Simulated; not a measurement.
# Ni2P2O7, a composed functional: a self-consistent calculation at fixed positions

Program: an electronic-structure code (development build), plane waves with its own PAW datasets. The cell is a known structure type with other elements put in, at an estimated volume. It was generated, and needn't be a real material.

## Input

Lengths are in Å, energies in eV and positions fractional. Keys for the starting density, mixing and convergence are left out.

```yaml
crystal:
  lattice:
    - [-4.512773, 0.0, 0.0]
    - [-0.721874, -4.252421, 3.232129]
    - [-0.721874, 4.252421, 3.232129]
  atoms:
    - { symbol: Ni, position: [0.5, 0.3074, 0.6926] }
    - { symbol: Ni, position: [0.5, 0.6926, 0.3074] }
    - { symbol: P, position: [0.088, 0.213, 0.213] }
    - { symbol: P, position: [0.912, 0.787, 0.787] }
    - { symbol: O, position: [0.786, 0.369, 0.369] }
    - { symbol: O, position: [0.214, 0.631, 0.631] }
    - { symbol: O, position: [0.272, 0.077, 0.373] }
    - { symbol: O, position: [0.728, 0.627, 0.923] }
    - { symbol: O, position: [0.728, 0.923, 0.627] }
    - { symbol: O, position: [0.272, 0.373, 0.077] }
    - { symbol: O, position: [0.0, 0.0, 0.0] }
kpoints:
  mp_grid: { grid: [4, 4, 4], shift: [0.0, 0.0, 0.0] }
magnetization:
  spin_polarized: false
scf:
  occupations: { method: fermi_dirac }
  lower_state_search: "off"
hamiltonian:
  pseudopotentials: { kind: paw }
  xc: { exchange: r2scan, correlation: pbesol }
basis:
  ecutwfc: 500
```

## Result

- Free energy: -17212.2929 eV per cell, -1564.7539 eV per atom (its zero depends on the PAW datasets)
- Energy extrapolated to zero smearing: -17212.1125 eV per cell
- Valence electrons: 88
- k-points at the start of the run: 24
- Spin: not polarised

Electrons near each atom are the smooth valence density's integral over a sphere (radii in Å: Ni 1.38, P 1.39, O 0.95). The spheres may overlap, only waves up to 11 Å⁻¹ are summed, and the values aren't ionic charges.

| Atom | Electrons |
|---|---|
| Ni 1 | 17.08 |
| Ni 2 | 17.08 |
| P 3 | 9.92 |
| P 4 | 9.92 |
| O 5 | 5.95 |
| O 6 | 5.95 |
| O 7 | 5.93 |
| O 8 | 5.93 |
| O 9 | 5.93 |
| O 10 | 5.93 |
| O 11 | 6.18 |

Long-wave Fourier components of the smooth valence density, as its integral over the cell times exp(-iG·r), in electrons:

| h k l | d, Å | Re | Im |
|---|---|---|---|
| 0 0 1 | 5.146 | -9.79 | 0.00 |
| 0 1 0 | 5.146 | -9.79 | 0.00 |
| 1 0 0 | 4.404 | -21.4 | 0.00 |
| 0 1 -1 | 4.252 | -7.95 | 0.00 |
| 1 0 1 | 3.676 | 7.50 | 0.00 |
| 1 1 0 | 3.676 | 7.50 | 0.00 |
| 0 1 1 | 3.232 | 10.6 | 0.00 |
| 1 0 -1 | 3.092 | 18.9 | 0.00 |
| 1 -1 0 | 3.092 | 18.9 | 0.00 |
| 1 1 -1 | 3.059 | 30.2 | 0.00 |
| 1 -1 1 | 3.059 | 30.2 | 0.00 |
| 1 1 1 | 2.928 | -36.8 | 0.00 |
| 0 1 -2 | 2.596 | 18.8 | 0.00 |
| 0 2 -1 | 2.596 | 18.8 | 0.00 |

This state isn't known to be the ground state.
